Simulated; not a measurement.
# TmBiGa3, RPBE: a self-consistent calculation at fixed positions

Program: an electronic-structure code (development build), plane waves with its own PAW datasets. The cell is a known structure type with other elements put in, at an estimated volume. It was generated, and needn't be a real material.

## Input

Lengths are in Å, energies in eV and positions fractional. Keys for the starting density, mixing and convergence are left out.

```yaml
crystal:
  lattice:
    - [0.0, 4.396337, 0.0]
    - [4.396337, 0.0, 0.0]
    - [2.198169, 2.198169, -5.477665]
  atoms:
    - { symbol: Tm, position: [0.1486, 0.1486, 0.7028] }
    - { symbol: Bi, position: [0.51808, 0.51808, 0.96384] }
    - { symbol: Ga, position: [0.89842, 0.39842, 0.20316] }
    - { symbol: Ga, position: [0.39842, 0.89842, 0.20316] }
    - { symbol: Ga, position: [0.7444, 0.7444, 0.5112] }
kpoints:
  mp_grid: { grid: [5, 5, 4], shift: [0.5, 0.5, 0.5] }
magnetization:
  spin_polarized: false
scf:
  occupations: { method: fermi_dirac }
  lower_state_search: "off"
hamiltonian:
  pseudopotentials: { kind: paw }
  xc: rpbe
basis:
  ecutwfc: 420
```

## Result

- Free energy: -36699.8547 eV per cell, -7339.9709 eV per atom (its zero depends on the PAW datasets)
- Energy extrapolated to zero smearing: -36699.6622 eV per cell
- Valence electrons: 77
- k-points at the start of the run: 30
- Spin: not polarised

Electrons near each atom are the smooth valence density's integral over a sphere (radii in Å: Tm 1.40, Bi 1.40, Ga 1.40). The spheres may overlap, only waves up to 11 Å⁻¹ are summed, and the values aren't ionic charges.

| Atom | Electrons |
|---|---|
| Tm 1 | 20.83 |
| Bi 2 | 13.31 |
| Ga 3 | 12.20 |
| Ga 4 | 12.20 |
| Ga 5 | 12.14 |

Long-wave Fourier components of the smooth valence density, as its integral over the cell times exp(-iG·r), in electrons:

| h k l | d, Å | Re | Im |
|---|---|---|---|
| 0 0 1 | 5.478 | 1.08 | 0.73 |
| 0 1 1 | 4.080 | 0.26 | 2.99 |
| 1 0 0 | 4.080 | 0.26 | -3.00 |
| 1 0 1 | 4.080 | 0.26 | 2.99 |
| 0 1 0 | 4.080 | 0.26 | -3.00 |
| 1 1 1 | 3.109 | 15.0 | 0.00 |
| 1 -1 0 | 3.109 | 15.0 | 0.00 |
| 1 0 -1 | 2.809 | -20.3 | -11.3 |
| 0 1 2 | 2.809 | -20.3 | 11.3 |
| 0 1 -1 | 2.809 | -20.3 | -11.3 |
| 1 0 2 | 2.809 | -20.3 | 11.3 |
| 0 0 2 | 2.739 | -11.7 | -16.1 |
| 1 1 0 | 2.704 | -11.0 | -32.7 |
| 1 1 2 | 2.704 | -11.0 | 32.7 |

This state isn't known to be the ground state.
